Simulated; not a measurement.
# PdMn3, PBE: a self-consistent calculation at fixed positions

Program: an electronic-structure code (development build), plane waves with its own PAW datasets. The cell is a known structure type with other elements put in, at an estimated volume. It was generated, and needn't be a real material.

## Input

Lengths are in Å, energies in eV and positions fractional. Keys for the starting density, mixing and convergence are left out.

```yaml
crystal:
  lattice:
    - [3.828291, 0.0, 0.0]
    - [0.0, 3.828291, 0.0]
    - [0.0, 0.0, 3.828291]
  atoms:
    - { symbol: Pd, position: [0.0, 0.0, 0.0] }
    - { symbol: Mn, position: [0.0, 0.5, 0.5] }
    - { symbol: Mn, position: [0.5, 0.0, 0.5] }
    - { symbol: Mn, position: [0.5, 0.5, 0.0] }
kpoints:
  mp_grid: { grid: [5, 5, 5], shift: [0.0, 0.0, 0.0] }
magnetization:
  spin_polarized: false
scf:
  occupations: { method: fermi_dirac, width: 0.0288 }
  lower_state_search: "off"
hamiltonian:
  pseudopotentials: { kind: paw }
  xc: pbe
basis:
  ecutwfc: 420
```

## Result

- Free energy: -18667.5846 eV per cell, -4666.8962 eV per atom (its zero depends on the PAW datasets)
- Energy extrapolated to zero smearing: -18667.5694 eV per cell
- Valence electrons: 63
- k-points at the start of the run: 10
- Spin: not polarised

Electrons near each atom are the smooth valence density's integral over a sphere (radii in Å: Pd 1.40, Mn 1.40). The spheres may overlap, only waves up to 11 Å⁻¹ are summed, and the values aren't ionic charges.

| Atom | Electrons |
|---|---|
| Pd 1 | 17.44 |
| Mn 2 | 14.47 |
| Mn 3 | 14.47 |
| Mn 4 | 14.47 |

Long-wave Fourier components of the smooth valence density, as its integral over the cell times exp(-iG·r), in electrons:

| h k l | d, Å | Re | Im |
|---|---|---|---|
| 0 0 1 | 3.828 | 1.80 | 0.00 |
| 0 1 0 | 3.828 | 1.80 | 0.00 |
| 1 0 0 | 3.828 | 1.80 | 0.00 |
| 0 1 1 | 2.707 | 0.94 | 0.00 |
| 0 1 -1 | 2.707 | 0.94 | 0.00 |
| 1 0 1 | 2.707 | 0.94 | 0.00 |
| 1 0 -1 | 2.707 | 0.94 | 0.00 |
| 1 1 0 | 2.707 | 0.94 | 0.00 |
| 1 -1 0 | 2.707 | 0.94 | 0.00 |
| 1 1 1 | 2.210 | 33.0 | 0.00 |
| 1 1 -1 | 2.210 | 33.0 | 0.00 |
| 1 -1 1 | 2.210 | 33.0 | 0.00 |
| 1 -1 -1 | 2.210 | 33.0 | 0.00 |
| 0 0 2 | 1.914 | 28.1 | 0.00 |

This state isn't known to be the ground state.
